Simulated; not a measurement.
# SnHgK2Se4, a composed functional: a self-consistent calculation at fixed positions

Program: an electronic-structure code (development build), plane waves with its own PAW datasets. The cell is a known structure type with other elements put in, at an estimated volume, with no exact symmetry. It was generated, and needn't be a real material.

## Input

Lengths are in Å, energies in eV and positions fractional. Keys for the starting density, mixing and convergence are left out.

```yaml
crystal:
  lattice:
    - [-4.12934238, 3.9030251, 3.5574467]
    - [3.97163335, -3.88233511, 3.35033842]
    - [4.24732894, 4.00032168, -3.53342773]
  atoms:
    - { symbol: Sn, position: [0.514522, 0.524811, 0.030771] }
    - { symbol: Hg, position: [0.028043, 0.0187, 0.017866] }
    - { symbol: K, position: [0.472127, 0.997505, 0.49875] }
    - { symbol: K, position: [0.010905, 0.475129, 0.493302] }
    - { symbol: Se, position: [0.539347, 0.559187, 0.649484] }
    - { symbol: Se, position: [0.439013, 0.068235, 0.005694] }
    - { symbol: Se, position: [0.933479, 0.917692, 0.327539] }
    - { symbol: Se, position: [0.109084, 0.448921, 0.99033] }
kpoints:
  mp_grid: { grid: [4, 4, 3], shift: [0.0, 0.5, 0.5] }
magnetization:
  spin_polarized: false
scf:
  occupations: { method: fermi_dirac }
  lower_state_search: "off"
hamiltonian:
  pseudopotentials: { kind: paw }
  xc: { exchange: r2scan, correlation: pbesol }
basis:
  ecutwfc: 500
```

## Result

- Free energy: -44924.3737 eV per cell, -5615.5467 eV per atom (its zero depends on the PAW datasets)
- Energy extrapolated to zero smearing: -44924.3737 eV per cell
- Valence electrons: 116
- k-points at the start of the run: 24
- Spin: not polarised

Electrons near each atom are the smooth valence density's integral over a sphere (radii in Å: Sn 1.40, Hg 1.40, K 1.40, Se 1.40). The spheres may overlap, only waves up to 11 Å⁻¹ are summed, and the values aren't ionic charges.

| Atom | Electrons |
|---|---|
| Sn 1 | 12.25 |
| Hg 2 | 18.60 |
| K 3 | 7.85 |
| K 4 | 7.87 |
| Se 5 | 15.02 |
| Se 6 | 15.01 |
| Se 7 | 15.19 |
| Se 8 | 15.14 |

Long-wave Fourier components of the smooth valence density, as its integral over the cell times exp(-iG·r), in electrons:

| h k l | d, Å | Re | Im |
|---|---|---|---|
| 0 0 1 | 5.779 | 27.3 | -5.19 |
| 1 -1 0 | 5.611 | 25.2 | 2.23 |
| 1 0 -1 | 5.405 | 2.90 | 2.19 |
| 1 0 0 | 5.216 | 2.54 | -8.65 |
| 0 1 -1 | 5.180 | 5.09 | 6.31 |
| 0 1 0 | 5.169 | 4.29 | 0.54 |
| 1 -1 -1 | 4.105 | 11.4 | 4.83 |
| 1 -1 1 | 3.950 | 4.42 | -3.77 |
| 1 1 -1 | 3.451 | -12.2 | 1.36 |
| 1 0 -2 | 3.304 | 1.39 | -40.1 |
| 2 -1 -1 | 3.249 | 10.2 | 31.9 |
| 0 1 -2 | 3.211 | 2.65 | -30.0 |
| 0 1 1 | 3.203 | 7.57 | -30.9 |
| 1 0 1 | 3.175 | 6.37 | -32.6 |

This state isn't known to be the ground state.
